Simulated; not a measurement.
# Ga4Br4Te4, r2SCAN: a self-consistent calculation at fixed positions

Program: an electronic-structure code (development build), plane waves with its own PAW datasets. The cell is a known structure type with other elements put in, at an estimated volume, with no exact symmetry. It was generated, and needn't be a real material.

## Input

Lengths are in Å, energies in eV and positions fractional. Keys for the starting density, mixing and convergence are left out.

```yaml
crystal:
  lattice:
    - [6.08389822, 0.00347595, -0.12040977]
    - [0.00859216, 14.71379259, 0.21238117]
    - [-0.08399078, 0.05992948, 4.24580183]
  atoms:
    - { symbol: Ga, position: [0.0215, 0.315674, 0.015568] }
    - { symbol: Ga, position: [0.988506, 0.685447, 0.979991] }
    - { symbol: Ga, position: [0.530324, 0.189138, 0.490789] }
    - { symbol: Ga, position: [0.482107, 0.815981, 0.519082] }
    - { symbol: Br, position: [0.273509, 0.427761, 0.997196] }
    - { symbol: Br, position: [0.741374, 0.568708, 0.98181] }
    - { symbol: Br, position: [0.76084, 0.073728, 0.492728] }
    - { symbol: Br, position: [0.237751, 0.927748, 0.499102] }
    - { symbol: Te, position: [0.240148, 0.154174, 0.9843] }
    - { symbol: Te, position: [0.752581, 0.849349, 0.002937] }
    - { symbol: Te, position: [0.739519, 0.346411, 0.503316] }
    - { symbol: Te, position: [0.258942, 0.655641, 0.526983] }
kpoints:
  mp_grid: { grid: [3, 2, 4], shift: [0.5, 0.0, 0.0] }
magnetization:
  spin_polarized: false
scf:
  occupations: { method: cold, width: 0.0401 }
  lower_state_search: "off"
hamiltonian:
  pseudopotentials: { kind: paw }
  xc: r2scan
basis:
  ecutwfc: 500
```

## Result

- Free energy: -54319.2760 eV per cell, -4526.6063 eV per atom (its zero depends on the PAW datasets)
- Energy extrapolated to zero smearing: -54319.2760 eV per cell
- Valence electrons: 144
- k-points at the start of the run: 14
- Spin: not polarised

Electrons near each atom are the smooth valence density's integral over a sphere (radii in Å: Ga 1.40, Br 1.40, Te 1.40). The spheres may overlap, only waves up to 11 Å⁻¹ are summed, and the values aren't ionic charges.

| Atom | Electrons |
|---|---|
| Ga 1 | 12.01 |
| Ga 2 | 11.99 |
| Ga 3 | 12.09 |
| Ga 4 | 12.10 |
| Br 5 | 6.15 |
| Br 6 | 6.14 |
| Br 7 | 6.20 |
| Br 8 | 6.20 |
| Te 9 | 14.05 |
| Te 10 | 14.06 |
| Te 11 | 14.09 |
| Te 12 | 14.08 |

Long-wave Fourier components of the smooth valence density, as its integral over the cell times exp(-iG·r), in electrons:

| h k l | d, Å | Re | Im |
|---|---|---|---|
| 0 1 0 | 14.709 | 0.02 | -0.41 |
| 0 2 0 | 7.355 | -38.1 | 1.09 |
| 1 0 0 | 6.080 | -0.78 | 0.22 |
| 1 1 0 | 5.623 | -13.1 | 0.52 |
| 1 -1 0 | 5.615 | -15.8 | 0.61 |
| 0 3 0 | 4.903 | 0.03 | 1.00 |
| 1 2 0 | 4.691 | -27.1 | -0.77 |
| 1 -2 0 | 4.682 | 27.6 | 2.23 |
| 0 0 1 | 4.242 | 0.04 | 4.51 |
| 0 1 1 | 4.107 | -9.65 | -1.20 |
| 0 1 -1 | 4.045 | -0.83 | 1.31 |
| 1 3 0 | 3.821 | 34.1 | -2.27 |
| 1 -3 0 | 3.813 | 36.6 | -0.84 |
| 0 2 1 | 3.721 | 4.22 | -1.65 |

This state isn't known to be the ground state.
